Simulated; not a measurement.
# O6La2Co2, a composed functional: a self-consistent calculation at fixed positions

Program: an electronic-structure code (development build), plane waves with its own PAW datasets. The cell matches entry 1533633 of the Crystallography Open Database, at 1.046 times its volume per atom.

## Input

Lengths are in Å, energies in eV and positions fractional. Keys for the starting density, mixing and convergence are left out.

```yaml
crystal:
  lattice:
    - [2.649348, 2.75651, 3.872442]
    - [2.649348, -2.75651, 3.872442]
    - [5.441464, 0.0, 0.0]
  atoms:
    - { symbol: O, position: [0.6932, 0.3068, 0.25] }
    - { symbol: O, position: [0.3068, 0.6932, 0.75] }
    - { symbol: La, position: [0.25019, 0.74981, 0.25] }
    - { symbol: La, position: [0.74981, 0.25019, 0.75] }
    - { symbol: O, position: [0.2625, 0.1961, 0.7948] }
    - { symbol: O, position: [0.8039, 0.7375, 0.7052] }
    - { symbol: O, position: [0.7375, 0.8039, 0.2052] }
    - { symbol: O, position: [0.1961, 0.2625, 0.2948] }
    - { symbol: Co, position: [0.5, 0.0, 0.5] }
    - { symbol: Co, position: [0.0, 0.5, 0.0] }
kpoints:
  mp_grid: { grid: [2, 2, 2], shift: [0, 0, 0] }
magnetization:
  spin_polarized: false
scf:
  occupations: { method: fermi_dirac, width: 0.0104 }
hamiltonian:
  pseudopotentials: { kind: paw }
  xc:
    exchange: pbe
    correlation: pbe
    exx: { coeff: 0.322, omega: 0.277 }
basis:
  ecutwfc: 420
```

## Result

The hybrid ran on the mesh above. Its free energy and density were then corrected to a 4×4×4 mesh, by adding the change that a PBE run showed between the two meshes.

- Free energy: -26170.9841 eV per cell, -2617.0984 eV per atom (its zero depends on the PAW datasets)
- Valence electrons: 92
- k-points at the start of the run: 6
- Spin: not polarised

Electrons near each atom are the smooth valence density's integral over a sphere (radii in Å: O 0.95, La 1.40, Co 1.39). The spheres may overlap, only waves up to 11 Å⁻¹ are summed, and the values aren't ionic charges.

| Atom | Electrons |
|---|---|
| O 1 | 5.74 |
| O 2 | 5.74 |
| La 3 | 8.06 |
| La 4 | 8.06 |
| O 5 | 5.74 |
| O 6 | 5.74 |
| O 7 | 5.74 |
| O 8 | 5.74 |
| Co 9 | 17.39 |
| Co 10 | 17.39 |

Long-wave Fourier components of the smooth valence density, as the integral over the cell of the density times exp(-iG·r), in electrons:

| h k l | d, Å | Re | Im |
|---|---|---|---|
| 0 1 0 | 4.491 | -1.06 | 0.00 |
| 1 0 0 | 4.491 | -1.06 | 0.00 |
| 1 1 0 | 3.872 | -25.7 | 0.00 |
| 0 1 1 | 3.872 | -25.1 | 0.00 |
| 1 0 1 | 3.872 | 25.1 | 0.00 |
| 1 -1 0 | 2.756 | -21.3 | 0.00 |
| 0 1 -1 | 2.756 | -21.0 | 0.00 |
| 1 0 -1 | 2.756 | 21.0 | 0.00 |
| 1 2 1 | 2.720 | 22.6 | 0.00 |
| 2 1 1 | 2.720 | -22.6 | 0.00 |
| 1 1 2 | 2.720 | -22.4 | 0.00 |
| 1 -1 1 | 2.349 | 0.96 | 0.00 |
| 1 -1 -1 | 2.349 | -0.96 | 0.00 |
| 0 2 1 | 2.338 | 10.9 | 0.00 |

This state isn't known to be the ground state. Spin polarisation was switched off, and a magnetic state may lie much lower.
